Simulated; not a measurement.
# Cs2GaF6, PBEsol: a self-consistent calculation at fixed positions

Program: an electronic-structure code (development build), plane waves with its own PAW datasets. The cell is a known structure type with other elements put in, at an estimated volume. It was generated, and needn't be a real material.

## Input

Lengths are in Å, energies in eV and positions fractional. Keys for the starting density, mixing and convergence are left out.

```yaml
crystal:
  lattice:
    - [0.0, 4.250948, 4.250948]
    - [4.250948, 0.0, 4.250948]
    - [4.250948, 4.250948, 0.0]
  atoms:
    - { symbol: Cs, position: [0.25, 0.25, 0.25] }
    - { symbol: Cs, position: [0.75, 0.75, 0.75] }
    - { symbol: Ga, position: [0.0, 0.0, 0.0] }
    - { symbol: F, position: [0.7934, 0.2066, 0.2066] }
    - { symbol: F, position: [0.2066, 0.7934, 0.2066] }
    - { symbol: F, position: [0.2066, 0.7934, 0.7934] }
    - { symbol: F, position: [0.7934, 0.2066, 0.7934] }
    - { symbol: F, position: [0.2066, 0.2066, 0.7934] }
    - { symbol: F, position: [0.7934, 0.7934, 0.2066] }
kpoints:
  mp_grid: { grid: [4, 4, 4], shift: [0.0, 0.0, 0.0] }
magnetization:
  spin_polarized: false
scf:
  occupations: { method: methfessel_paxton, width: 0.2083 }
  lower_state_search: "off"
hamiltonian:
  pseudopotentials: { kind: paw }
  xc: pbesol
basis:
  ecutwfc: 420
```

## Result

- Free energy: -19721.2734 eV per cell, -2191.2526 eV per atom (its zero depends on the PAW datasets)
- Energy extrapolated to zero smearing: -19721.2621 eV per cell
- Valence electrons: 73
- k-points at the start of the run: 8
- Spin: not polarised

Electrons near each atom are the smooth valence density's integral over a sphere (radii in Å: Cs 1.40, Ga 1.40, F 0.96). The spheres may overlap, only waves up to 11 Å⁻¹ are summed, and the values aren't ionic charges.

| Atom | Electrons |
|---|---|
| Cs 1 | 6.73 |
| Cs 2 | 6.73 |
| Ga 3 | 15.53 |
| F 4 | 6.72 |
| F 5 | 6.72 |
| F 6 | 6.72 |
| F 7 | 6.72 |
| F 8 | 6.72 |
| F 9 | 6.72 |

Long-wave Fourier components of the smooth valence density, as its integral over the cell times exp(-iG·r), in electrons:

| h k l | d, Å | Re | Im |
|---|---|---|---|
| 0 0 1 | 4.909 | 21.2 | 0.00 |
| 0 1 0 | 4.909 | 21.2 | 0.00 |
| 1 0 0 | 4.909 | 21.2 | 0.00 |
| 1 1 1 | 4.909 | 21.2 | 0.00 |
| 0 1 1 | 4.251 | 14.6 | 0.00 |
| 1 0 1 | 4.251 | 14.6 | 0.00 |
| 1 1 0 | 4.251 | 14.6 | 0.00 |
| 0 1 -1 | 3.006 | 7.22 | 0.00 |
| 1 0 -1 | 3.006 | 7.22 | 0.00 |
| 1 1 2 | 3.006 | 7.22 | 0.00 |
| 1 2 1 | 3.006 | 7.22 | 0.00 |
| 1 -1 0 | 3.006 | 7.22 | 0.00 |
| 2 1 1 | 3.006 | 7.22 | 0.00 |
| 0 1 2 | 2.563 | 6.33 | 0.00 |

This state isn't known to be the ground state.
